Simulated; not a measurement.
# Pb2Pt4O8, PBE: a self-consistent calculation at fixed positions

Program: an electronic-structure code (development build), plane waves with its own PAW datasets. The cell is strained, with displaced atoms. It was generated, and needn't be a real material.

## Input

Lengths are in Å, energies in eV and positions fractional. Keys for the starting density, mixing and convergence are left out.

```yaml
crystal:
  lattice:
    - [6.351986, 0.124022, 0.075807]
    - [-2.823305, 5.736797, -0.014287]
    - [-1.828565, -1.569823, 4.908324]
  atoms:
    - { symbol: Pb, position: [0.686833, 0.819826, 0.111808] }
    - { symbol: Pb, position: [0.298763, 0.176561, 0.910095] }
    - { symbol: Pt, position: [0.038243, 0.487734, 0.533501] }
    - { symbol: Pt, position: [0.495815, 0.96885, 0.469436] }
    - { symbol: Pt, position: [0.984076, 0.488309, 0.026692] }
    - { symbol: Pt, position: [0.506342, 0.520813, 0.53862] }
    - { symbol: O, position: [0.598496, 0.286709, 0.393746] }
    - { symbol: O, position: [0.380958, 0.714408, 0.690712] }
    - { symbol: O, position: [0.361895, 0.496237, 0.163493] }
    - { symbol: O, position: [0.626148, 0.433762, 0.862099] }
    - { symbol: O, position: [0.20379, 0.888964, 0.179183] }
    - { symbol: O, position: [0.830147, 0.158424, 0.797817] }
    - { symbol: O, position: [0.108138, 0.252131, 0.450889] }
    - { symbol: O, position: [0.860967, 0.747903, 0.482143] }
kpoints:
  mp_grid: { grid: [4, 3, 4], shift: [0.5, 0.5, 0.5] }
magnetization:
  spin_polarized: false
scf:
  occupations: { method: fermi_dirac }
  lower_state_search: "off"
hamiltonian:
  pseudopotentials: { kind: paw }
  xc: pbe
basis:
  ecutwfc: 420
```

## Result

- Free energy: -78427.4702 eV per cell, -5601.9622 eV per atom (its zero depends on the PAW datasets)
- Energy extrapolated to zero smearing: -78427.3725 eV per cell
- Valence electrons: 148
- k-points at the start of the run: 24
- Spin: not polarised

Electrons near each atom are the smooth valence density's integral over a sphere (radii in Å: Pb 1.40, Pt 1.40, O 0.95). The spheres may overlap, only waves up to 11 Å⁻¹ are summed, and the values aren't ionic charges.

| Atom | Electrons |
|---|---|
| Pb 1 | 12.05 |
| Pb 2 | 12.04 |
| Pt 3 | 17.59 |
| Pt 4 | 17.52 |
| Pt 5 | 17.09 |
| Pt 6 | 17.65 |
| O 7 | 5.67 |
| O 8 | 5.83 |
| O 9 | 5.76 |
| O 10 | 5.78 |
| O 11 | 5.68 |
| O 12 | 5.64 |
| O 13 | 5.70 |
| O 14 | 5.52 |

Long-wave Fourier components of the smooth valence density, as the integral over the cell of the density times exp(-iG·r), in electrons:

| h k l | d, Å | Re | Im |
|---|---|---|---|
| 0 1 0 | 5.535 | -26.5 | -0.63 |
| 1 -1 0 | 5.322 | -10.2 | 7.82 |
| 1 0 0 | 5.226 | -11.6 | -2.63 |
| 0 0 1 | 4.935 | -17.6 | -0.67 |
| 1 0 -1 | 4.703 | 15.7 | 1.63 |
| 0 1 -1 | 4.378 | -5.62 | 2.72 |
| 1 -1 -1 | 3.909 | 7.09 | -8.21 |
| 1 -1 1 | 3.385 | 5.07 | -7.13 |
| 1 1 -1 | 3.328 | -8.80 | -11.3 |
| 0 1 1 | 3.240 | 12.4 | -9.44 |
| 1 -2 0 | 3.174 | 5.97 | -3.39 |
| 1 1 0 | 3.113 | -21.3 | -5.82 |
| 2 -1 -1 | 3.031 | -25.8 | -5.13 |
| 1 0 1 | 3.013 | 12.8 | 0.04 |

This state isn't known to be the ground state.
